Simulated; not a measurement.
# Co2N4C2, PBEsol: a self-consistent calculation at fixed positions

Program: an electronic-structure code (development build), plane waves with its own PAW datasets. The cell is strained, with displaced atoms. It was generated, and needn't be a real material.

## Input

Lengths are in Å, energies in eV and positions fractional. Keys for the starting density, mixing and convergence are left out.

```yaml
crystal:
  lattice:
    - [1.65571, 2.92867, -0.053277]
    - [-1.542938, 2.863561, 0.00959]
    - [-0.183737, -0.073717, 9.520877]
  atoms:
    - { symbol: Co, position: [0.978688, 0.037749, 0.505322] }
    - { symbol: Co, position: [0.986257, 0.014425, 0.995185] }
    - { symbol: "N", position: [0.637768, 0.668599, 0.387923] }
    - { symbol: "N", position: [0.343606, 0.321334, 0.883185] }
    - { symbol: "N", position: [0.685082, 0.669148, 0.116946] }
    - { symbol: "N", position: [0.313135, 0.370359, 0.622591] }
    - { symbol: C, position: [0.670748, 0.694345, 0.245449] }
    - { symbol: C, position: [0.331342, 0.362785, 0.74351] }
kpoints:
  mp_grid: { grid: [6, 6, 2], shift: [0.0, 0.5, 0.0] }
magnetization:
  spin_polarized: false
scf:
  occupations: { method: fermi_dirac, width: 0.102 }
  lower_state_search: "off"
hamiltonian:
  pseudopotentials: { kind: paw }
  xc: pbesol
basis:
  ecutwfc: 420
```

## Result

- Free energy: -12188.7784 eV per cell, -1523.5973 eV per atom (its zero depends on the PAW datasets)
- Energy extrapolated to zero smearing: -12188.6860 eV per cell
- Valence electrons: 62
- k-points at the start of the run: 36
- Spin: not polarised

Electrons near each atom are the smooth valence density's integral over a sphere (radii in Å: Co 1.39, N 1.02, C 1.06). The spheres may overlap, only waves up to 11 Å⁻¹ are summed, and the values aren't ionic charges.

| Atom | Electrons |
|---|---|
| Co 1 | 16.48 |
| Co 2 | 16.45 |
| N 3 | 4.98 |
| N 4 | 5.07 |
| N 5 | 5.25 |
| N 6 | 5.46 |
| C 7 | 4.78 |
| C 8 | 5.19 |

Long-wave Fourier components of the smooth valence density, as the integral over the cell of the density times exp(-iG·r), in electrons:

| h k l | d, Å | Re | Im |
|---|---|---|---|
| 0 0 1 | 9.515 | -0.02 | 1.27 |
| 0 0 2 | 4.757 | 25.2 | -0.51 |
| 0 0 3 | 3.172 | 0.12 | 2.07 |
| 1 1 0 | 2.894 | 16.4 | -0.73 |
| 1 0 0 | 2.845 | 15.9 | 2.40 |
| 1 1 -1 | 2.780 | 9.84 | -0.01 |
| 1 1 1 | 2.758 | -11.4 | 2.75 |
| 1 0 -1 | 2.757 | -10.2 | -0.78 |
| 0 1 0 | 2.752 | 15.1 | -3.25 |
| 1 0 1 | 2.695 | 10.5 | 0.91 |
| 0 1 1 | 2.662 | 10.9 | 1.14 |
| 0 1 -1 | 2.625 | -9.04 | 1.58 |
| 1 1 -2 | 2.488 | 23.1 | -2.42 |
| 1 0 -2 | 2.487 | 23.2 | 3.82 |

This state isn't known to be the ground state. Spin polarisation was switched off, and a magnetic state may lie much lower.
